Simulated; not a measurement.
# Se2PdCs, PBE: a self-consistent calculation at fixed positions

Program: an electronic-structure code (development build), plane waves with its own PAW datasets. The cell is a known structure type with other elements put in, at an estimated volume. It was generated, and needn't be a real material.

## Input

Lengths are in Å, energies in eV and positions fractional. Keys for the starting density, mixing and convergence are left out.

```yaml
crystal:
  lattice:
    - [2.021359, 3.501094, 0.0]
    - [-2.021359, 3.501094, 0.0]
    - [-2.021359, 1.167028, 7.612501]
  atoms:
    - { symbol: Se, position: [0.23239, 0.53522, 0.69717] }
    - { symbol: Se, position: [0.76761, 0.46478, 0.30283] }
    - { symbol: Pd, position: [0.5, 0.0, 0.5] }
    - { symbol: Cs, position: [0.0, 0.0, 0.0] }
kpoints:
  mp_grid: { grid: [5, 5, 3], shift: [0.0, 0.0, 0.0] }
magnetization:
  spin_polarized: false
scf:
  occupations: { method: fermi_dirac }
  lower_state_search: "off"
hamiltonian:
  pseudopotentials: { kind: paw }
  xc: pbe
basis:
  ecutwfc: 420
```

## Result

- Free energy: -23583.1050 eV per cell, -5895.7762 eV per atom (its zero depends on the PAW datasets)
- Energy extrapolated to zero smearing: -23583.0381 eV per cell
- Valence electrons: 59
- k-points at the start of the run: 24
- Spin: not polarised

Electrons near each atom are the smooth valence density's integral over a sphere (radii in Å: Se 1.40, Pd 1.40, Cs 1.40). The spheres may overlap, only waves up to 11 Å⁻¹ are summed, and the values aren't ionic charges.

| Atom | Electrons |
|---|---|
| Se 1 | 14.88 |
| Se 2 | 14.88 |
| Pd 3 | 16.94 |
| Cs 4 | 6.72 |

Long-wave Fourier components of the smooth valence density, as its integral over the cell times exp(-iG·r), in electrons:

| h k l | d, Å | Re | Im |
|---|---|---|---|
| 0 0 1 | 7.612 | -19.1 | 0.00 |
| 0 0 2 | 3.806 | -1.73 | 0.00 |
| 1 1 0 | 3.461 | -6.35 | 0.00 |
| 0 1 1 | 3.461 | -6.35 | 0.00 |
| 1 0 0 | 3.461 | -6.35 | 0.00 |
| 1 1 1 | 3.347 | -6.48 | 0.00 |
| 0 1 0 | 3.347 | -6.48 | 0.00 |
| 1 0 -1 | 3.347 | -6.48 | 0.00 |
| 0 1 2 | 2.985 | 34.1 | 0.00 |
| 1 0 1 | 2.985 | 34.1 | 0.00 |
| 1 1 -1 | 2.985 | 34.1 | 0.00 |
| 1 0 -2 | 2.779 | 2.39 | 0.00 |
| 1 1 2 | 2.779 | 2.39 | 0.00 |
| 0 1 -1 | 2.779 | 2.39 | 0.00 |

This state isn't known to be the ground state.
